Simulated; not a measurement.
# MnAs, PBE: a self-consistent calculation at fixed positions

Program: an electronic-structure code (development build), plane waves with its own PAW datasets. The cell is a known structure type with other elements put in, at an estimated volume. It was generated, and needn't be a real material.

## Input

Lengths are in Å, energies in eV and positions fractional. Keys for the starting density, mixing and convergence are left out.

```yaml
crystal:
  lattice:
    - [0.0, 2.606891, 2.606891]
    - [2.606891, 0.0, 2.606891]
    - [2.606891, 2.606891, 0.0]
  atoms:
    - { symbol: Mn, position: [0.0, 0.0, 0.0] }
    - { symbol: As, position: [0.5, 0.5, 0.5] }
kpoints:
  mp_grid: { grid: [6, 6, 6], shift: [0.0, 0.0, 0.0] }
magnetization:
  spin_polarized: false
scf:
  occupations: { method: fermi_dirac, width: 0.0128 }
  lower_state_search: "off"
hamiltonian:
  pseudopotentials: { kind: paw }
  xc: pbe
basis:
  ecutwfc: 420
```

## Result

- Free energy: -8753.7294 eV per cell, -4376.8647 eV per atom (its zero depends on the PAW datasets)
- Energy extrapolated to zero smearing: -8753.7280 eV per cell
- Valence electrons: 30
- k-points at the start of the run: 16
- Spin: not polarised

Electrons near each atom are the smooth valence density's integral over a sphere (radii in Å: Mn 1.40, As 1.40). The spheres may overlap, only waves up to 11 Å⁻¹ are summed, and the values aren't ionic charges.

| Atom | Electrons |
|---|---|
| Mn 1 | 14.28 |
| As 2 | 14.08 |

Long-wave Fourier components of the smooth valence density, as its integral over the cell times exp(-iG·r), in electrons:

| h k l | d, Å | Re | Im |
|---|---|---|---|
| 0 0 1 | 3.010 | 0.36 | 0.00 |
| 0 1 0 | 3.010 | 0.36 | 0.00 |
| 1 0 0 | 3.010 | 0.36 | 0.00 |
| 1 1 1 | 3.010 | 0.36 | 0.00 |
| 0 1 1 | 2.607 | 18.5 | 0.00 |
| 1 0 1 | 2.607 | 18.5 | 0.00 |
| 1 1 0 | 2.607 | 18.5 | 0.00 |
| 0 1 -1 | 1.843 | 13.4 | 0.00 |
| 1 0 -1 | 1.843 | 13.4 | 0.00 |
| 1 1 2 | 1.843 | 13.4 | 0.00 |
| 1 2 1 | 1.843 | 13.4 | 0.00 |
| 1 -1 0 | 1.843 | 13.4 | 0.00 |
| 2 1 1 | 1.843 | 13.4 | 0.00 |
| 0 1 2 | 1.572 | 0.23 | 0.00 |

This state isn't known to be the ground state.
